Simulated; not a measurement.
# Te4Se2La2, PBE: a self-consistent calculation at fixed positions

Program: an electronic-structure code (development build), plane waves with its own PAW datasets. The cell is strained, with displaced atoms. It was generated, and needn't be a real material.

## Input

Lengths are in Å, energies in eV and positions fractional. Keys for the starting density, mixing and convergence are left out.

```yaml
crystal:
  lattice:
    - [4.530349, -0.166137, -0.064961]
    - [2.756396, -12.19501, 0.295617]
    - [0.065142, 0.111276, -4.382627]
  atoms:
    - { symbol: Te, position: [0.902661, 0.132015, 0.744717] }
    - { symbol: Te, position: [0.037087, 0.874009, 0.329122] }
    - { symbol: Te, position: [0.611097, 0.856699, 0.749835] }
    - { symbol: Te, position: [0.485392, 0.112678, 0.288976] }
    - { symbol: Se, position: [0.233595, 0.42345, 0.755661] }
    - { symbol: Se, position: [0.674247, 0.594756, 0.211807] }
    - { symbol: La, position: [0.119533, 0.649396, 0.787286] }
    - { symbol: La, position: [0.869841, 0.317163, 0.243689] }
kpoints:
  mp_grid: { grid: [4, 2, 4], shift: [0.0, 0.0, 0.0] }
magnetization:
  spin_polarized: false
scf:
  occupations: { method: fermi_dirac }
  lower_state_search: "off"
hamiltonian:
  pseudopotentials: { kind: paw }
  xc: pbe
basis:
  ecutwfc: 420
```

## Result

- Free energy: -51365.6103 eV per cell, -6420.7013 eV per atom (its zero depends on the PAW datasets)
- Energy extrapolated to zero smearing: -51365.5577 eV per cell
- Valence electrons: 118
- k-points at the start of the run: 20
- Spin: not polarised

Electrons near each atom are the smooth valence density's integral over a sphere (radii in Å: Te 1.40, Se 1.40, La 1.40). The spheres may overlap, only waves up to 11 Å⁻¹ are summed, and the values aren't ionic charges.

| Atom | Electrons |
|---|---|
| Te 1 | 14.13 |
| Te 2 | 14.08 |
| Te 3 | 14.13 |
| Te 4 | 14.06 |
| Se 5 | 15.03 |
| Se 6 | 15.00 |
| La 7 | 8.23 |
| La 8 | 8.14 |

Long-wave Fourier components of the smooth valence density, as the integral over the cell of the density times exp(-iG·r), in electrons:

| h k l | d, Å | Re | Im |
|---|---|---|---|
| 0 1 0 | 12.073 | 5.46 | 2.12 |
| 0 2 0 | 6.036 | 3.33 | -3.45 |
| 1 1 0 | 4.505 | -5.35 | 6.83 |
| 1 0 0 | 4.380 | 4.83 | 9.71 |
| 0 0 1 | 4.376 | -3.71 | 2.11 |
| 0 1 -1 | 4.188 | -12.4 | 3.39 |
| 1 2 0 | 4.079 | 8.71 | 2.80 |
| 0 1 1 | 4.045 | -7.91 | -2.16 |
| 0 3 0 | 4.024 | -21.6 | -0.39 |
| 1 -1 0 | 3.814 | 4.70 | 11.1 |
| 0 2 -1 | 3.638 | 13.4 | -5.25 |
| 0 2 1 | 3.455 | -12.3 | -5.83 |
| 1 3 0 | 3.436 | -16.6 | -1.75 |
| 1 -2 0 | 3.178 | -19.1 | -14.9 |

This state isn't known to be the ground state.
